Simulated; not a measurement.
# Ge2V2O6, r2SCAN +U: a self-consistent calculation at fixed positions

Program: an electronic-structure code (development build), plane waves with its own PAW datasets. The cell is a known structure type with other elements put in, at an estimated volume. It was generated, and needn't be a real material.

## Input

Lengths are in Å, energies in eV and positions fractional. Keys for the starting density, mixing and convergence are left out.

```yaml
crystal:
  lattice:
    - [3.6052547, 0.0, 0.0]
    - [0.0, 7.2105094, 0.0]
    - [0.0, 0.0, 3.6052547]
  atoms:
    - { symbol: Ge, position: [0.0, 0.0, 0.0] }
    - { symbol: Ge, position: [0.0, 0.5, 0.0] }
    - { symbol: V, position: [0.5, 0.25, 0.5] }
    - { symbol: V, position: [0.5, 0.75, 0.5] }
    - { symbol: O, position: [0.0, 0.25, 0.5] }
    - { symbol: O, position: [0.0, 0.75, 0.5] }
    - { symbol: O, position: [0.5, 0.0, 0.5] }
    - { symbol: O, position: [0.5, 0.5, 0.5] }
    - { symbol: O, position: [0.5, 0.25, 0.0] }
    - { symbol: O, position: [0.5, 0.75, 0.0] }
kpoints:
  mp_grid: { grid: [5, 3, 5], shift: [0.5, 0.0, 0.5] }
magnetization:
  spin_polarized: true
scf:
  occupations: { method: cold, width: 0.1996 }
hamiltonian:
  pseudopotentials: { kind: paw }
  xc: r2scan
  hubbard:
    projectors: all-electron-ortho-atomic
    sites: [{ species: V, l: d, u: 3.6, j: 0.93 }]
total_charge: -1
basis:
  ecutwfc: 500
```

## Result

- Free energy: -17831.9781 eV per cell, -1783.1978 eV per atom (its zero depends on the PAW datasets)
- Energy extrapolated to zero smearing: -17831.9798 eV per cell
- Valence electrons: 91
- k-points at the start of the run: 38 (the crystal's symmetry wasn't imposed)
- Spin: collinear
- Total spin moment of the cell: about 3.0 μB

Electrons near each atom are the smooth valence density's integral over a sphere (radii in Å: Ge 1.40, V 1.40, O 0.95). The spheres may overlap, only waves up to 11 Å⁻¹ are summed, and the values aren't ionic charges. The spin moments are the program's own, from other spheres that don't overlap.

| Atom | Electrons | Spin moment, μB |
|---|---|---|
| Ge 1 | 12.43 | 0.03 |
| Ge 2 | 12.43 | 0.03 |
| V 3 | 15.25 | 1.07 |
| V 4 | 15.25 | 1.07 |
| O 5 | 5.93 | -0.01 |
| O 6 | 5.93 | -0.01 |
| O 7 | 5.94 | 0.00 |
| O 8 | 5.94 | 0.00 |
| O 9 | 5.93 | -0.01 |
| O 10 | 5.93 | -0.01 |

Long-wave Fourier components of the smooth valence density, as its integral over the cell times exp(-iG·r), in electrons:

| h k l | d, Å | Re | Im |
|---|---|---|---|
| 0 0 1 | 3.605 | -7.62 | 0.00 |
| 0 2 0 | 3.605 | -7.61 | 0.00 |
| 1 0 0 | 3.605 | -7.62 | 0.00 |
| 0 2 1 | 2.549 | 23.9 | 0.00 |
| 0 2 -1 | 2.549 | 23.9 | 0.00 |
| 1 0 1 | 2.549 | 23.9 | 0.00 |
| 1 0 -1 | 2.549 | 23.9 | 0.00 |
| 1 2 0 | 2.549 | 23.9 | 0.00 |
| 1 -2 0 | 2.549 | 23.9 | 0.00 |
| 1 1 1 | 2.404 | 0.00 | 0.10 |
| 1 1 -1 | 2.404 | 0.00 | -0.10 |
| 1 -1 1 | 2.404 | 0.00 | -0.10 |
| 1 -1 -1 | 2.404 | 0.00 | 0.10 |
| 1 2 1 | 2.082 | 22.7 | 0.00 |

This state isn't known to be the ground state.
